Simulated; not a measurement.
# Na2Ge2Al2, PBE: a self-consistent calculation at fixed positions

Program: an electronic-structure code (development build), plane waves with its own PAW datasets. The cell is strained, with displaced atoms. It was generated, and needn't be a real material.

## Input

Lengths are in Å, energies in eV and positions fractional. Keys for the starting density, mixing and convergence are left out.

```yaml
crystal:
  lattice:
    - [4.237871, -0.010074, -0.006627]
    - [-0.010074, 4.211387, 0.023278]
    - [-0.011821, 0.041518, 7.63794]
  atoms:
    - { symbol: Na, position: [0.21532, 0.189771, 0.592772] }
    - { symbol: Na, position: [0.752203, 0.753418, 0.365714] }
    - { symbol: Ge, position: [0.247615, 0.192282, 0.218544] }
    - { symbol: Ge, position: [0.710988, 0.722943, 0.766651] }
    - { symbol: Al, position: [0.759095, 0.229476, 0.04578] }
    - { symbol: Al, position: [0.193794, 0.755458, 0.985596] }
kpoints:
  mp_grid: { grid: [4, 4, 3], shift: [0.0, 0.5, 0.0] }
magnetization:
  spin_polarized: false
scf:
  occupations: { method: fermi_dirac }
  lower_state_search: "off"
hamiltonian:
  pseudopotentials: { kind: paw }
  xc: pbe
basis:
  ecutwfc: 420
```

## Result

- Free energy: -12638.1456 eV per cell, -2106.3576 eV per atom (its zero depends on the PAW datasets)
- Energy extrapolated to zero smearing: -12638.1149 eV per cell
- Valence electrons: 52
- k-points at the start of the run: 24
- Spin: not polarised

Electrons near each atom are the smooth valence density's integral over a sphere (radii in Å: Na 1.40, Ge 1.40, Al 1.40). The spheres may overlap, only waves up to 11 Å⁻¹ are summed, and the values aren't ionic charges.

| Atom | Electrons |
|---|---|
| Na 1 | 8.25 |
| Na 2 | 8.27 |
| Ge 3 | 13.06 |
| Ge 4 | 12.79 |
| Al 5 | 2.06 |
| Al 6 | 1.99 |

Long-wave Fourier components of the smooth valence density, as the integral over the cell of the density times exp(-iG·r), in electrons:

| h k l | d, Å | Re | Im |
|---|---|---|---|
| 0 0 1 | 7.638 | -4.04 | -1.90 |
| 1 0 0 | 4.238 | -0.35 | -0.10 |
| 0 1 0 | 4.211 | 5.29 | 1.06 |
| 0 0 2 | 3.819 | -17.1 | -1.75 |
| 1 0 -1 | 3.710 | 10.3 | 2.08 |
| 0 1 1 | 3.705 | -13.5 | -4.32 |
| 1 0 1 | 3.701 | -12.7 | -1.90 |
| 0 1 -1 | 3.671 | 10.2 | 4.25 |
| 1 -1 0 | 2.994 | 31.1 | -3.69 |
| 1 1 0 | 2.980 | -29.0 | -10.8 |
| 0 1 2 | 2.844 | -18.1 | -7.69 |
| 1 0 -2 | 2.841 | 20.2 | -1.77 |
| 1 0 2 | 2.833 | -14.7 | -5.20 |
| 0 1 -2 | 2.814 | 16.9 | -0.27 |

This state isn't known to be the ground state.
